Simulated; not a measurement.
# PbCu6O7S, r2SCAN: a self-consistent calculation at fixed positions

Program: an electronic-structure code (development build), plane waves with its own PAW datasets. The cell is a crystal's, with a point defect. It was generated, and needn't be a real material.

## Input

Lengths are in Å, energies in eV and positions fractional. Keys for the starting density, mixing and convergence are left out.

```yaml
crystal:
  lattice:
    - [0.045162, 4.530074, 4.458445]
    - [4.609795, -0.041645, 4.545252]
    - [4.5421, 4.549186, 0.02605]
  atoms:
    - { symbol: Pb, position: [0.006921, 0.00355, 0.999376] }
    - { symbol: Cu, position: [0.511126, 0.989636, 0.010061] }
    - { symbol: Cu, position: [0.487951, 0.010529, 0.506254] }
    - { symbol: Cu, position: [0.988567, 0.512897, 0.493906] }
    - { symbol: Cu, position: [0.9979, 0.503343, 0.993784] }
    - { symbol: Cu, position: [0.489952, 0.502656, 0.010065] }
    - { symbol: Cu, position: [0.01156, 0.999696, 0.495351] }
    - { symbol: O, position: [0.242416, 0.258058, 0.245591] }
    - { symbol: O, position: [0.756111, 0.756324, 0.742204] }
    - { symbol: O, position: [0.745206, 0.259088, 0.247582] }
    - { symbol: O, position: [0.247325, 0.750287, 0.263089] }
    - { symbol: S, position: [0.241234, 0.747481, 0.751777] }
    - { symbol: O, position: [0.727333, 0.256442, 0.75922] }
    - { symbol: O, position: [0.250556, 0.260599, 0.74312] }
    - { symbol: O, position: [0.74507, 0.744211, 0.261866] }
kpoints:
  mp_grid: { grid: [4, 4, 4], shift: [0.5, 0.0, 0.0] }
magnetization:
  spin_polarized: false
scf:
  occupations: { method: fermi_dirac, width: 0.0319 }
  lower_state_search: "off"
hamiltonian:
  pseudopotentials: { kind: paw }
  xc: r2scan
total_charge: -1
basis:
  ecutwfc: 500
```

## Result

- Free energy: -56570.7088 eV per cell, -3771.3806 eV per atom (its zero depends on the PAW datasets)
- Energy extrapolated to zero smearing: -56570.6905 eV per cell
- Valence electrons: 177
- k-points at the start of the run: 32
- Spin: not polarised

Electrons near each atom are the smooth valence density's integral over a sphere (radii in Å: Pb 1.40, Cu 1.40, O 0.95, S 1.32). The spheres may overlap, only waves up to 11 Å⁻¹ are summed, and the values aren't ionic charges.

| Atom | Electrons |
|---|---|
| Pb 1 | 12.25 |
| Cu 2 | 18.25 |
| Cu 3 | 18.39 |
| Cu 4 | 18.26 |
| Cu 5 | 18.51 |
| Cu 6 | 18.39 |
| Cu 7 | 18.48 |
| O 8 | 5.54 |
| O 9 | 5.53 |
| O 10 | 5.54 |
| O 11 | 5.56 |
| S 12 | 5.74 |
| O 13 | 5.52 |
| O 14 | 5.54 |
| O 15 | 5.54 |

Long-wave Fourier components of the smooth valence density, as its integral over the cell times exp(-iG·r), in electrons:

| h k l | d, Å | Re | Im |
|---|---|---|---|
| 0 1 0 | 5.311 | 9.65 | 0.91 |
| 1 1 1 | 5.247 | 9.51 | -0.54 |
| 0 0 1 | 5.206 | 9.98 | -2.83 |
| 1 0 0 | 5.176 | 10.5 | -0.52 |
| 1 0 1 | 4.560 | -23.9 | 2.01 |
| 0 1 1 | 4.552 | -21.7 | 0.44 |
| 1 1 0 | 4.487 | -24.2 | 0.37 |
| 1 2 1 | 3.236 | -20.2 | -0.29 |
| 1 -1 0 | 3.229 | -19.7 | -3.80 |
| 0 1 -1 | 3.220 | -23.8 | -0.57 |
| 1 1 2 | 3.214 | -19.9 | -0.19 |
| 2 1 1 | 3.177 | -23.7 | -1.87 |
| 1 0 -1 | 3.157 | -20.0 | 0.65 |
| 0 2 1 | 2.768 | 6.99 | 4.82 |

This state isn't known to be the ground state.
